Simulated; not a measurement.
# Fe4S8, r2SCAN +U: a self-consistent calculation at fixed positions

Program: an electronic-structure code (development build), plane waves with its own PAW datasets. The cell is a known structure type with other elements put in, then strained and with its atoms displaced. It was generated, and needn't be a real material.

## Input

Lengths are in Å, energies in eV and positions fractional. Keys for the starting density, mixing and convergence are left out.

```yaml
crystal:
  lattice:
    - [5.563714, -0.008672, -0.065434]
    - [-0.008672, 5.603711, 0.063593]
    - [-0.065434, 0.063593, 5.773941]
  atoms:
    - { symbol: Fe, position: [0.027972, 0.998922, 0.002935] }
    - { symbol: Fe, position: [0.508238, 0.997994, 0.518687] }
    - { symbol: Fe, position: [0.497135, 0.519094, 0.979479] }
    - { symbol: Fe, position: [0.009946, 0.51716, 0.496785] }
    - { symbol: S, position: [0.394148, 0.400846, 0.372402] }
    - { symbol: S, position: [0.132378, 0.604702, 0.88607] }
    - { symbol: S, position: [0.888237, 0.098834, 0.615002] }
    - { symbol: S, position: [0.603168, 0.900352, 0.121263] }
    - { symbol: S, position: [0.615527, 0.638174, 0.599411] }
    - { symbol: S, position: [0.8585, 0.377696, 0.114377] }
    - { symbol: S, position: [0.095665, 0.874331, 0.391703] }
    - { symbol: S, position: [0.374246, 0.112488, 0.887959] }
kpoints:
  mp_grid: { grid: [3, 3, 3], shift: [0.0, 0.5, 0.5] }
magnetization:
  spin_polarized: false
scf:
  occupations: { method: fermi_dirac }
  lower_state_search: "off"
hamiltonian:
  pseudopotentials: { kind: paw }
  xc: r2scan
  hubbard: { projectors: atomic, sites: [{ species: Fe, l: d, u_eff: 5.38 }] }
basis:
  ecutwfc: 500
```

## Result

- Free energy: -25180.0939 eV per cell, -2098.3412 eV per atom (its zero depends on the PAW datasets)
- Energy extrapolated to zero smearing: -25180.0939 eV per cell
- Valence electrons: 112
- k-points at the start of the run: 14
- Spin: not polarised

Electrons near each atom are the smooth valence density's integral over a sphere (radii in Å: Fe 1.40, S 1.32). The spheres may overlap, only waves up to 11 Å⁻¹ are summed, and the values aren't ionic charges.

| Atom | Electrons |
|---|---|
| Fe 1 | 15.94 |
| Fe 2 | 16.04 |
| Fe 3 | 16.10 |
| Fe 4 | 15.94 |
| S 5 | 5.40 |
| S 6 | 5.47 |
| S 7 | 5.49 |
| S 8 | 5.44 |
| S 9 | 5.54 |
| S 10 | 5.35 |
| S 11 | 5.58 |
| S 12 | 5.58 |

Eigenvalues of the Hubbard occupation matrices (for one spin):

- Fe 1 3d: 0.32 0.38 0.97 0.97 0.98
- Fe 2 3d: 0.33 0.40 0.96 0.97 0.98
- Fe 3 3d: 0.32 0.44 0.95 0.97 0.98
- Fe 4 3d: 0.32 0.39 0.96 0.97 0.98

Long-wave Fourier components of the smooth valence density, as the integral over the cell of the density times exp(-iG·r), in electrons:

| h k l | d, Å | Re | Im |
|---|---|---|---|
| 0 0 1 | 5.772 | -0.18 | 2.31 |
| 0 1 0 | 5.603 | 0.73 | 4.33 |
| 1 0 0 | 5.563 | -0.90 | -2.66 |
| 0 1 1 | 4.066 | -0.42 | -1.07 |
| 1 0 -1 | 4.052 | -1.75 | -0.40 |
| 0 1 -1 | 3.976 | 0.48 | -2.18 |
| 1 0 1 | 3.960 | -0.03 | -6.07 |
| 1 -1 0 | 3.953 | -0.08 | 0.35 |
| 1 1 0 | 3.942 | 0.85 | -0.18 |
| 1 -1 -1 | 3.311 | 38.2 | -1.53 |
| 1 1 -1 | 3.256 | 37.8 | -5.55 |
| 1 1 1 | 3.254 | 38.6 | -6.59 |
| 1 -1 1 | 3.213 | 36.1 | -0.79 |
| 0 0 2 | 2.886 | 46.8 | 0.36 |

This state isn't known to be the ground state. Spin polarisation was switched off, and a magnetic state may lie much lower.
